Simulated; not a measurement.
# NC3H7, PBEsol: a self-consistent calculation at fixed positions

Program: an electronic-structure code (development build), plane waves with its own PAW datasets. The system is an isolated atom, molecule or cluster in a periodic box.

## Input

Lengths are in Å, energies in eV and positions fractional. Keys for the starting density, mixing and convergence are left out.

```yaml
crystal:
  lattice:
    - [11.107852, 0.0, 0.0]
    - [0.0, 10.450587, 0.0]
    - [0.0, 0.0, 10.010998]
  atoms:
    - { symbol: "N", position: [0.551889383, 0.617870124, 0.432168887] }
    - { symbol: C, position: [0.589892141, 0.494915096, 0.503044208] }
    - { symbol: C, position: [0.507309652, 0.426242684, 0.56778372] }
    - { symbol: C, position: [0.372570318, 0.46173118, 0.566194535] }
    - { symbol: H, position: [0.501008187, 0.581049342, 0.355218585] }
    - { symbol: H, position: [0.496094323, 0.65972316, 0.493602866] }
    - { symbol: H, position: [0.679857761, 0.466130266, 0.508320334] }
    - { symbol: H, position: [0.536208062, 0.34027684, 0.619727302] }
    - { symbol: H, position: [0.356860933, 0.527820528, 0.644781415] }
    - { symbol: H, position: [0.352190526, 0.506561655, 0.473023272] }
    - { symbol: H, position: [0.320142239, 0.378912156, 0.577592188] }
kpoints:
  mp_grid: { grid: [1, 1, 1], shift: [0.0, 0.0, 0.0] }
magnetization:
  spin_polarized: false
scf:
  occupations: { method: gaussian, width: 0.0153 }
  lower_state_search: "off"
hamiltonian:
  pseudopotentials: { kind: paw }
  xc: pbesol
basis:
  ecutwfc: 420
```

## Result

- Free energy: -1228.2226 eV per cell, -111.6566 eV per atom (its zero depends on the PAW datasets)
- Energy extrapolated to zero smearing: -1228.2226 eV per cell
- Valence electrons: 24
- k-points at the start of the run: 1
- Spin: not polarised

Electrons near each atom are the smooth valence density's integral over a sphere (radii in Å: N 1.02, C 1.06, H 0.66). The spheres may overlap, only waves up to 11 Å⁻¹ are summed, and the values aren't ionic charges.

| Atom | Electrons |
|---|---|
| N 1 | 5.40 |
| C 2 | 4.62 |
| C 3 | 4.59 |
| C 4 | 4.70 |
| H 5 | 0.94 |
| H 6 | 1.04 |
| H 7 | 0.92 |
| H 8 | 0.87 |
| H 9 | 0.90 |
| H 10 | 0.90 |
| H 11 | 0.92 |

Long-wave Fourier components of the smooth valence density, as its integral over the cell times exp(-iG·r), in electrons:

| h k l | d, Å | Re | Im |
|---|---|---|---|
| 1 0 0 | 11.108 | -19.2 | -0.14 |
| 0 1 0 | 10.451 | -19.9 | 0.40 |
| 0 0 1 | 10.011 | -20.7 | 2.08 |
| 1 1 0 | 7.611 | 14.0 | -0.46 |
| 1 -1 0 | 7.611 | 17.4 | 1.31 |
| 1 0 1 | 7.436 | 18.9 | -1.36 |
| 1 0 -1 | 7.436 | 14.3 | 0.94 |
| 0 1 1 | 7.229 | 20.7 | -2.45 |
| 0 1 -1 | 7.229 | 13.8 | 1.70 |
| 1 1 1 | 6.059 | -17.1 | 2.20 |
| 1 1 -1 | 6.059 | -7.16 | -0.66 |
| 1 -1 1 | 6.059 | -14.0 | 0.16 |
| 1 -1 -1 | 6.059 | -16.2 | -1.89 |
| 2 0 0 | 5.554 | 9.17 | -1.58 |

This state isn't known to be the ground state.
